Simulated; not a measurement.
# N8Cr8, PBE: a self-consistent calculation at fixed positions

Program: an electronic-structure code (development build), plane waves with its own PAW datasets. The cell is a known structure type with other elements put in, then strained and with its atoms displaced. It was generated, and needn't be a real material.

## Input

Lengths are in Å, energies in eV and positions fractional. Keys for the starting density, mixing and convergence are left out.

```yaml
crystal:
  lattice:
    - [2.699834, 4.692261, -0.096144]
    - [-5.383544, -0.009315, -0.054719]
    - [0.053596, -0.139682, 5.343813]
  atoms:
    - { symbol: "N", position: [0.645688, 0.337591, 0.84047] }
    - { symbol: "N", position: [0.298663, 0.626396, 0.339734] }
    - { symbol: Cr, position: [0.015054, 0.017456, 0.569358] }
    - { symbol: Cr, position: [0.986775, 0.990232, 0.061207] }
    - { symbol: Cr, position: [0.525884, 0.021694, 0.518029] }
    - { symbol: Cr, position: [0.480502, 0.501164, 0.079507] }
    - { symbol: Cr, position: [0.963331, 0.475687, 0.509381] }
    - { symbol: Cr, position: [0.494972, 0.97067, 0.104281] }
    - { symbol: Cr, position: [0.477454, 0.492748, 0.54998] }
    - { symbol: Cr, position: [0.012312, 0.510335, 0.059964] }
    - { symbol: "N", position: [0.823346, 0.682811, 0.295556] }
    - { symbol: "N", position: [0.161601, 0.821827, 0.805544] }
    - { symbol: "N", position: [0.342496, 0.196154, 0.279486] }
    - { symbol: "N", position: [0.179268, 0.333632, 0.799279] }
    - { symbol: "N", position: [0.845515, 0.177783, 0.264112] }
    - { symbol: "N", position: [0.685535, 0.841115, 0.838798] }
kpoints:
  mp_grid: { grid: [4, 4, 4], shift: [0.5, 0.0, 0.0] }
magnetization:
  spin_polarized: false
scf:
  occupations: { method: fermi_dirac }
  lower_state_search: "off"
hamiltonian:
  pseudopotentials: { kind: paw }
  xc: pbe
basis:
  ecutwfc: 420
```

## Result

- Free energy: -30097.7550 eV per cell, -1881.1097 eV per atom (its zero depends on the PAW datasets)
- Energy extrapolated to zero smearing: -30097.5756 eV per cell
- Valence electrons: 152
- k-points at the start of the run: 32
- Spin: not polarised

Electrons near each atom are the smooth valence density's integral over a sphere (radii in Å: N 1.02, Cr 1.40). The spheres may overlap, only waves up to 11 Å⁻¹ are summed, and the values aren't ionic charges.

| Atom | Electrons |
|---|---|
| N 1 | 4.84 |
| N 2 | 5.24 |
| Cr 3 | 14.28 |
| Cr 4 | 15.00 |
| Cr 5 | 14.12 |
| Cr 6 | 15.00 |
| Cr 7 | 14.62 |
| Cr 8 | 14.69 |
| Cr 9 | 14.61 |
| Cr 10 | 14.59 |
| N 11 | 5.07 |
| N 12 | 4.85 |
| N 13 | 5.15 |
| N 14 | 5.01 |
| N 15 | 5.28 |
| N 16 | 4.98 |

Long-wave Fourier components of the smooth valence density, as its integral over the cell times exp(-iG·r), in electrons:

| h k l | d, Å | Re | Im |
|---|---|---|---|
| 0 0 1 | 5.338 | -1.13 | -12.1 |
| 1 0 0 | 4.683 | 0.37 | -0.38 |
| 1 -1 0 | 4.675 | 2.13 | 4.62 |
| 0 1 0 | 4.658 | -1.86 | -2.31 |
| 1 0 -1 | 3.615 | 1.15 | -4.22 |
| 0 1 -1 | 3.588 | -0.27 | 4.94 |
| 1 -1 -1 | 3.532 | 0.54 | -5.51 |
| 1 -1 1 | 3.502 | 4.70 | 7.71 |
| 0 1 1 | 3.436 | 2.15 | 6.91 |
| 1 0 1 | 3.432 | 2.62 | 3.13 |
| 2 -1 0 | 2.705 | 0.47 | -6.31 |
| 1 1 0 | 2.696 | 0.56 | 4.06 |
| 1 -2 0 | 2.691 | 0.33 | 1.00 |
| 0 0 2 | 2.669 | 31.7 | -26.8 |

This state isn't known to be the ground state.
